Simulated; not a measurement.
# Na6Tl6, PBE: a self-consistent calculation at fixed positions

Program: an electronic-structure code (development build), plane waves with its own PAW datasets. The cell is a slab in vacuum. It was generated, and needn't be a real material.

## Input

Lengths are in Å, energies in eV and positions fractional. Keys for the starting density, mixing and convergence are left out.

```yaml
crystal:
  lattice:
    - [5.3252, 0.0, 0.0]
    - [2.65655, 4.607168, 0.0]
    - [0.0, 0.0, 20.974576]
  atoms:
    - { symbol: Na, position: [0.2563, 0.246956, 0.078273] }
    - { symbol: Na, position: [0.581046, 0.588316, 0.286446] }
    - { symbol: Na, position: [0.921491, 0.922088, 0.491389] }
    - { symbol: Na, position: [0.91472, 0.909411, 0.026292] }
    - { symbol: Na, position: [0.251902, 0.247047, 0.231854] }
    - { symbol: Na, position: [0.585578, 0.594981, 0.439829] }
    - { symbol: Tl, position: [0.590704, 0.568306, 0.126781] }
    - { symbol: Tl, position: [0.915885, 0.906289, 0.33873] }
    - { symbol: Tl, position: [0.234894, 0.25905, 0.546352] }
    - { symbol: Tl, position: [0.918742, 0.919656, 0.183447] }
    - { symbol: Tl, position: [0.249749, 0.257201, 0.387824] }
    - { symbol: Tl, position: [0.569865, 0.582146, 0.594448] }
kpoints:
  mp_grid: { grid: [4, 4, 1], shift: [0.5, 0.0, 0.0] }
magnetization:
  spin_polarized: false
scf:
  occupations: { method: fermi_dirac }
  lower_state_search: "off"
hamiltonian:
  pseudopotentials: { kind: paw }
  xc: pbe
basis:
  ecutwfc: 420
```

## Result

- Free energy: -77583.6445 eV per cell, -6465.3037 eV per atom (its zero depends on the PAW datasets)
- Energy extrapolated to zero smearing: -77583.5561 eV per cell
- Valence electrons: 132
- k-points at the start of the run: 8
- Spin: not polarised

Electrons near each atom are the smooth valence density's integral over a sphere (radii in Å: Na 1.40, Tl 1.40). The spheres may overlap, only waves up to 11 Å⁻¹ are summed, and the values aren't ionic charges.

| Atom | Electrons |
|---|---|
| Na 1 | 8.28 |
| Na 2 | 8.27 |
| Na 3 | 8.27 |
| Na 4 | 8.20 |
| Na 5 | 8.28 |
| Na 6 | 8.29 |
| Tl 7 | 11.27 |
| Tl 8 | 11.30 |
| Tl 9 | 11.26 |
| Tl 10 | 11.28 |
| Tl 11 | 11.29 |
| Tl 12 | 11.21 |

Long-wave Fourier components of the smooth valence density, as its integral over the cell times exp(-iG·r), in electrons:

| h k l | d, Å | Re | Im |
|---|---|---|---|
| 0 0 1 | 20.975 | -26.8 | -56.2 |
| 0 0 2 | 10.487 | 14.5 | -17.7 |
| 0 0 3 | 6.992 | -8.08 | -2.21 |
| 0 0 4 | 5.244 | -7.79 | -16.2 |
| 1 0 0 | 4.613 | 0.46 | -0.48 |
| 1 1 0 | 4.608 | 0.15 | 0.57 |
| 0 1 0 | 4.607 | -1.08 | 0.27 |
| 1 0 1 | 4.505 | 7.69 | -1.53 |
| 1 0 -1 | 4.505 | 5.43 | 10.2 |
| 1 1 1 | 4.501 | 9.44 | 8.05 |
| 1 1 -1 | 4.501 | -3.02 | 7.71 |
| 0 1 1 | 4.500 | 8.51 | -3.25 |
| 0 1 -1 | 4.500 | 6.97 | 8.27 |
| 1 0 2 | 4.223 | 3.07 | 4.71 |

This state isn't known to be the ground state.
